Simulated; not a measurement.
# BaDy2CoO5, PBE: a self-consistent calculation at fixed positions

Program: an electronic-structure code (development build), plane waves with its own PAW datasets. The cell is a slab in vacuum. It was generated, and needn't be a real material.

## Input

Lengths are in Å, energies in eV and positions fractional. Keys for the starting density, mixing and convergence are left out.

```yaml
crystal:
  lattice:
    - [6.524916, 0.0, 0.0]
    - [1.057314, -3.494763, 0.0]
    - [0.0, 0.0, 21.31148254]
  atoms:
    - { symbol: Ba, position: [0.332767, 0.760525, 0.58057026] }
    - { symbol: Dy, position: [0.786526, 0.090373, 0.50571861], spin: 5.0 }
    - { symbol: Dy, position: [0.432823, 0.742209, 0.39884602], spin: 5.0 }
    - { symbol: Co, position: [0.078541, 0.460256, 0.45304818], spin: 3.0 }
    - { symbol: O, position: [0.154488, 0.910814, 0.4471679] }
    - { symbol: O, position: [0.671465, 0.179728, 0.60115398] }
    - { symbol: O, position: [0.46639, 0.213361, 0.48393541] }
    - { symbol: O, position: [0.974903, 0.53426, 0.54978304] }
    - { symbol: O, position: [0.802372, 0.609022, 0.4244051] }
kpoints:
  mp_grid: { grid: [3, 5, 1], shift: [0.5, 0.0, 0.0] }
magnetization:
  spin_polarized: true
scf:
  occupations: { method: cold, width: 0.0983 }
hamiltonian:
  pseudopotentials: { kind: paw }
  xc: pbe
efield:
  axis: 3
  dipole_correction: true
  amplitude: -0.01
basis:
  ecutwfc: 420
```

## Result

- Free energy: -35128.3961 eV per cell, -3903.1551 eV per atom (its zero depends on the PAW datasets)
- Energy extrapolated to zero smearing: -35128.4033 eV per cell
- Valence electrons: 97
- k-points at the start of the run: 8
- Spin: collinear
- Total spin moment of the cell: about 13.2 μB

Electrons near each atom are the smooth valence density's integral over a sphere (radii in Å: Ba 1.40, Dy 1.40, Co 1.39, O 0.95). The spheres may overlap, only waves up to 11 Å⁻¹ are summed, and the values aren't ionic charges. The spin moments are the program's own, from other spheres that don't overlap.

| Atom | Electrons | Spin moment, μB |
|---|---|---|
| Ba 1 | 7.37 | 0.00 |
| Dy 2 | 18.08 | 4.91 |
| Dy 3 | 17.98 | 4.47 |
| Co 4 | 17.28 | 2.18 |
| O 5 | 5.79 | 0.19 |
| O 6 | 5.51 | 0.33 |
| O 7 | 5.65 | 0.09 |
| O 8 | 5.57 | 0.27 |
| O 9 | 5.64 | 0.24 |

Long-wave Fourier components of the smooth valence density, as the integral over the cell of the density times exp(-iG·r), in electrons:

| h k l | d, Å | Re | Im |
|---|---|---|---|
| 0 0 1 | 21.311 | -87.7 | -11.0 |
| 0 0 2 | 10.656 | 63.6 | 18.8 |
| 0 0 3 | 7.104 | -33.5 | -21.5 |
| 1 0 0 | 6.245 | 0.67 | 1.82 |
| 1 0 1 | 5.993 | -10.0 | -0.39 |
| 1 0 -1 | 5.993 | 3.00 | -5.28 |
| 1 0 2 | 5.388 | 21.3 | 2.63 |
| 1 0 -2 | 5.388 | -0.57 | 8.30 |
| 0 0 4 | 5.328 | 7.17 | 19.4 |
| 1 0 3 | 4.690 | -29.4 | -8.42 |
| 1 0 -3 | 4.690 | -4.91 | -9.04 |
| 0 0 5 | 4.262 | 8.73 | -14.1 |
| 1 0 4 | 4.053 | 30.4 | 16.0 |
| 1 0 -4 | 4.053 | 8.81 | 7.21 |

A later search on this cell and these settings reached a state 1.9 meV per atom lower, so the state above isn't the ground state. An open f shell has many self-consistent states, and a run often ends in a higher one.
